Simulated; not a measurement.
# Na11Cl12, r2SCAN: a self-consistent calculation at fixed positions

Program: an electronic-structure code (development build), plane waves with its own PAW datasets. The cell is a crystal's, with a point defect. It was generated, and needn't be a real material.

## Input

Lengths are in Å, energies in eV and positions fractional. Keys for the starting density, mixing and convergence are left out.

```yaml
crystal:
  lattice:
    - [0.0, 5.6148014, 5.6148014]
    - [5.6148014, 0.0, 5.6148014]
    - [8.42220209, 8.42220209, 0.0]
  atoms:
    - { symbol: Na, position: [0.0, 0.0, 0.333333333] }
    - { symbol: Na, position: [0.0, 0.0, 0.666666667] }
    - { symbol: Na, position: [0.0, 0.5, 0.0] }
    - { symbol: Na, position: [0.0, 0.5, 0.333333333] }
    - { symbol: Na, position: [0.0, 0.5, 0.666666667] }
    - { symbol: Na, position: [0.5, 0.0, 0.0] }
    - { symbol: Na, position: [0.5, 0.0, 0.333333333] }
    - { symbol: Na, position: [0.5, 0.0, 0.666666667] }
    - { symbol: Na, position: [0.5, 0.5, 0.0] }
    - { symbol: Na, position: [0.5, 0.5, 0.333333333] }
    - { symbol: Na, position: [0.5, 0.5, 0.666666667] }
    - { symbol: Cl, position: [0.25, 0.25, 0.166666667] }
    - { symbol: Cl, position: [0.25, 0.25, 0.5] }
    - { symbol: Cl, position: [0.25, 0.25, 0.833333333], spin: 0.1667 }
    - { symbol: Cl, position: [0.25, 0.75, 0.166666667], spin: 0.1667 }
    - { symbol: Cl, position: [0.25, 0.75, 0.5] }
    - { symbol: Cl, position: [0.25, 0.75, 0.833333333], spin: 0.1667 }
    - { symbol: Cl, position: [0.75, 0.25, 0.166666667], spin: 0.1667 }
    - { symbol: Cl, position: [0.75, 0.25, 0.5] }
    - { symbol: Cl, position: [0.75, 0.25, 0.833333333], spin: 0.1667 }
    - { symbol: Cl, position: [0.75, 0.75, 0.166666667], spin: 0.1667 }
    - { symbol: Cl, position: [0.75, 0.75, 0.5] }
    - { symbol: Cl, position: [0.75, 0.75, 0.833333333] }
kpoints:
  mp_grid: { grid: [3, 3, 2], shift: [0.0, 0.0, 0.0] }
magnetization:
  spin_polarized: true
scf:
  occupations: { method: fermi_dirac, width: 0.0295 }
hamiltonian:
  pseudopotentials: { kind: paw }
  xc: r2scan
basis:
  ecutwfc: 500
```

## Result

- Free energy: -29421.7620 eV per cell, -1279.2070 eV per atom (its zero depends on the PAW datasets)
- Energy extrapolated to zero smearing: -29421.7421 eV per cell
- Valence electrons: 183
- k-points at the start of the run: 8
- Spin: collinear
- Total spin moment of the cell: about 1.0 μB

Electrons near each atom are the smooth valence density's integral over a sphere (radii in Å: Na 1.40, Cl 1.28). The spheres may overlap, only waves up to 11 Å⁻¹ are summed, and the values aren't ionic charges. The spin moments are the program's own, from other spheres that don't overlap.

| Atom | Electrons | Spin moment, μB |
|---|---|---|
| Na 1 | 8.25 | 0.00 |
| Na 2 | 8.25 | 0.00 |
| Na 3 | 8.25 | 0.00 |
| Na 4 | 8.25 | 0.00 |
| Na 5 | 8.25 | 0.00 |
| Na 6 | 8.25 | 0.00 |
| Na 7 | 8.25 | 0.00 |
| Na 8 | 8.25 | 0.00 |
| Na 9 | 8.25 | 0.00 |
| Na 10 | 8.26 | 0.00 |
| Na 11 | 8.26 | 0.00 |
| Cl 12 | 6.25 | 0.02 |
| Cl 13 | 6.26 | 0.01 |
| Cl 14 | 6.19 | 0.13 |
| Cl 15 | 6.19 | 0.13 |
| Cl 16 | 6.26 | 0.01 |
| Cl 17 | 6.19 | 0.13 |
| Cl 18 | 6.19 | 0.13 |
| Cl 19 | 6.26 | 0.01 |
| Cl 20 | 6.19 | 0.13 |
| Cl 21 | 6.19 | 0.13 |
| Cl 22 | 6.26 | 0.01 |
| Cl 23 | 6.25 | 0.02 |

Long-wave Fourier components of the smooth valence density, as its integral over the cell times exp(-iG·r), in electrons:

| h k l | d, Å | Re | Im |
|---|---|---|---|
| 0 0 1 | 9.725 | -8.53 | 0.00 |
| 1 1 1 | 6.877 | -8.19 | 0.00 |
| 0 1 0 | 6.483 | -8.11 | 0.00 |
| 1 0 0 | 6.483 | -8.11 | 0.00 |
| 0 1 1 | 6.483 | -8.12 | 0.00 |
| 1 0 1 | 6.483 | -8.12 | 0.00 |
| 1 1 0 | 5.615 | -7.92 | 0.00 |
| 1 1 2 | 5.615 | -7.90 | 0.00 |
| 0 0 2 | 4.863 | -7.63 | 0.00 |
| 0 1 -1 | 4.717 | -7.58 | 0.00 |
| 1 0 -1 | 4.717 | -7.58 | 0.00 |
| 0 1 2 | 4.717 | -7.62 | 0.00 |
| 1 0 2 | 4.717 | -7.62 | 0.00 |
| 1 -1 0 | 3.970 | -7.24 | 0.00 |

This state isn't known to be the ground state.
